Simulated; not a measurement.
# RbBe4As3, r2SCAN: a self-consistent calculation at fixed positions

Program: an electronic-structure code (development build), plane waves with its own PAW datasets. The cell is a known structure type with other elements put in, then strained and with its atoms displaced. It was generated, and needn't be a real material.

## Input

Lengths are in Å, energies in eV and positions fractional. Keys for the starting density, mixing and convergence are left out.

```yaml
crystal:
  lattice:
    - [3.839846, -0.014467, 0.003873]
    - [-1.932452, 3.401526, -0.005559]
    - [-1.913442, 1.127153, 10.814443]
  atoms:
    - { symbol: Rb, position: [0.501717, 0.474177, 0.517166] }
    - { symbol: Be, position: [0.05726, 0.923752, 0.26032] }
    - { symbol: Be, position: [0.971122, 0.059034, 0.757823] }
    - { symbol: Be, position: [0.28224, 0.691471, 0.932534] }
    - { symbol: Be, position: [0.711485, 0.3013, 0.109833] }
    - { symbol: As, position: [0.313024, 0.785072, 0.67502] }
    - { symbol: As, position: [0.83506, 0.28804, 0.306496] }
    - { symbol: As, position: [0.864835, 0.874407, 0.016575] }
kpoints:
  mp_grid: { grid: [5, 5, 2], shift: [0.0, 0.0, 0.0] }
magnetization:
  spin_polarized: false
scf:
  occupations: { method: cold, width: 0.0851 }
  lower_state_search: "off"
hamiltonian:
  pseudopotentials: { kind: paw }
  xc: r2scan
basis:
  ecutwfc: 500
```

## Result

- Free energy: -18244.0857 eV per cell, -2280.5107 eV per atom (its zero depends on the PAW datasets)
- Energy extrapolated to zero smearing: -18244.0857 eV per cell
- Valence electrons: 62
- k-points at the start of the run: 26
- Spin: not polarised

Electrons near each atom are the smooth valence density's integral over a sphere (radii in Å: Rb 1.40, Be 1.31, As 1.40). The spheres may overlap, only waves up to 11 Å⁻¹ are summed, and the values aren't ionic charges.

| Atom | Electrons |
|---|---|
| Rb 1 | 7.68 |
| Be 2 | 1.90 |
| Be 3 | 1.63 |
| Be 4 | 1.70 |
| Be 5 | 1.97 |
| As 6 | 14.27 |
| As 7 | 14.45 |
| As 8 | 14.42 |

Long-wave Fourier components of the smooth valence density, as its integral over the cell times exp(-iG·r), in electrons:

| h k l | d, Å | Re | Im |
|---|---|---|---|
| 0 0 1 | 10.818 | -2.58 | -1.65 |
| 0 0 2 | 5.409 | 0.06 | -6.27 |
| 0 0 3 | 3.606 | 26.9 | 1.88 |
| 0 1 0 | 3.377 | 3.46 | 7.05 |
| 1 -1 -1 | 3.334 | 13.4 | -0.29 |
| 0 1 1 | 3.321 | -6.92 | 10.6 |
| 1 0 0 | 3.314 | 4.66 | 7.47 |
| 1 -1 0 | 3.285 | -5.65 | 4.67 |
| 1 0 -1 | 3.263 | -7.29 | 19.2 |
| 0 1 -1 | 3.134 | 28.9 | 3.85 |
| 1 -1 -2 | 3.096 | 27.6 | -2.16 |
| 1 0 1 | 3.083 | 28.7 | -0.76 |
| 0 1 2 | 3.005 | 17.4 | 4.54 |
| 1 -1 1 | 2.982 | 13.6 | -0.62 |

This state isn't known to be the ground state.
